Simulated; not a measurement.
# PdI2Rb2Br4, PBE: a self-consistent calculation at fixed positions

Program: an electronic-structure code (development build), plane waves with its own PAW datasets. The cell is disordered. It was generated, and needn't be a real material.

## Input

Lengths are in Å, energies in eV and positions fractional. Keys for the starting density, mixing and convergence are left out.

```yaml
crystal:
  lattice:
    - [6.276983, -0.673828, -0.383629]
    - [-0.537604, 8.159757, -0.00636]
    - [0.08526, -0.959335, 7.106747]
  atoms:
    - { symbol: Pd, position: [0.218824, 0.896002, 0.086167] }
    - { symbol: I, position: [0.323973, 0.260006, 0.535976] }
    - { symbol: I, position: [0.432612, 0.353818, 0.989344] }
    - { symbol: Rb, position: [0.933236, 0.5214, 0.748512] }
    - { symbol: Rb, position: [0.777251, 0.121229, 0.272898] }
    - { symbol: Br, position: [0.119008, 0.874155, 0.498776] }
    - { symbol: Br, position: [0.01747, 0.104964, 0.820685] }
    - { symbol: Br, position: [0.512303, 0.725736, 0.419681] }
    - { symbol: Br, position: [0.590244, 0.83408, 0.835242] }
kpoints:
  mp_grid: { grid: [3, 3, 3], shift: [0.5, 0.0, 0.0] }
magnetization:
  spin_polarized: false
scf:
  occupations: { method: fermi_dirac }
  lower_state_search: "off"
hamiltonian:
  pseudopotentials: { kind: paw }
  xc: pbe
basis:
  ecutwfc: 420
```

## Result

- Free energy: -39668.2706 eV per cell, -4407.5856 eV per atom (its zero depends on the PAW datasets)
- Energy extrapolated to zero smearing: -39668.0652 eV per cell
- Valence electrons: 98
- k-points at the start of the run: 14
- Spin: not polarised

Electrons near each atom are the smooth valence density's integral over a sphere (radii in Å: Pd 1.40, I 1.40, Rb 1.40, Br 1.40). The spheres may overlap, only waves up to 11 Å⁻¹ are summed, and the values aren't ionic charges.

| Atom | Electrons |
|---|---|
| Pd 1 | 16.82 |
| I 2 | 15.01 |
| I 3 | 14.99 |
| Rb 4 | 7.43 |
| Rb 5 | 7.44 |
| Br 6 | 5.92 |
| Br 7 | 5.94 |
| Br 8 | 5.87 |
| Br 9 | 5.92 |

Long-wave Fourier components of the smooth valence density, as its integral over the cell times exp(-iG·r), in electrons:

| h k l | d, Å | Re | Im |
|---|---|---|---|
| 0 1 0 | 7.973 | 12.3 | -9.88 |
| 0 0 1 | 7.094 | 7.77 | 3.62 |
| 1 0 0 | 6.220 | -10.2 | -26.2 |
| 0 1 -1 | 5.722 | -2.58 | 16.0 |
| 1 -1 0 | 5.391 | 15.5 | -16.1 |
| 0 1 1 | 4.959 | 7.19 | -7.86 |
| 1 0 -1 | 4.819 | -0.89 | -7.19 |
| 1 0 1 | 4.547 | -6.02 | 0.95 |
| 1 1 0 | 4.529 | 5.91 | 1.85 |
| 1 -1 1 | 4.391 | -5.72 | -0.86 |
| 1 -1 -1 | 4.200 | -3.29 | -16.6 |
| 1 1 -1 | 4.052 | 16.3 | 16.9 |
| 0 2 0 | 3.987 | -11.4 | 22.4 |
| 0 2 -1 | 3.709 | 12.2 | 17.8 |

This state isn't known to be the ground state.
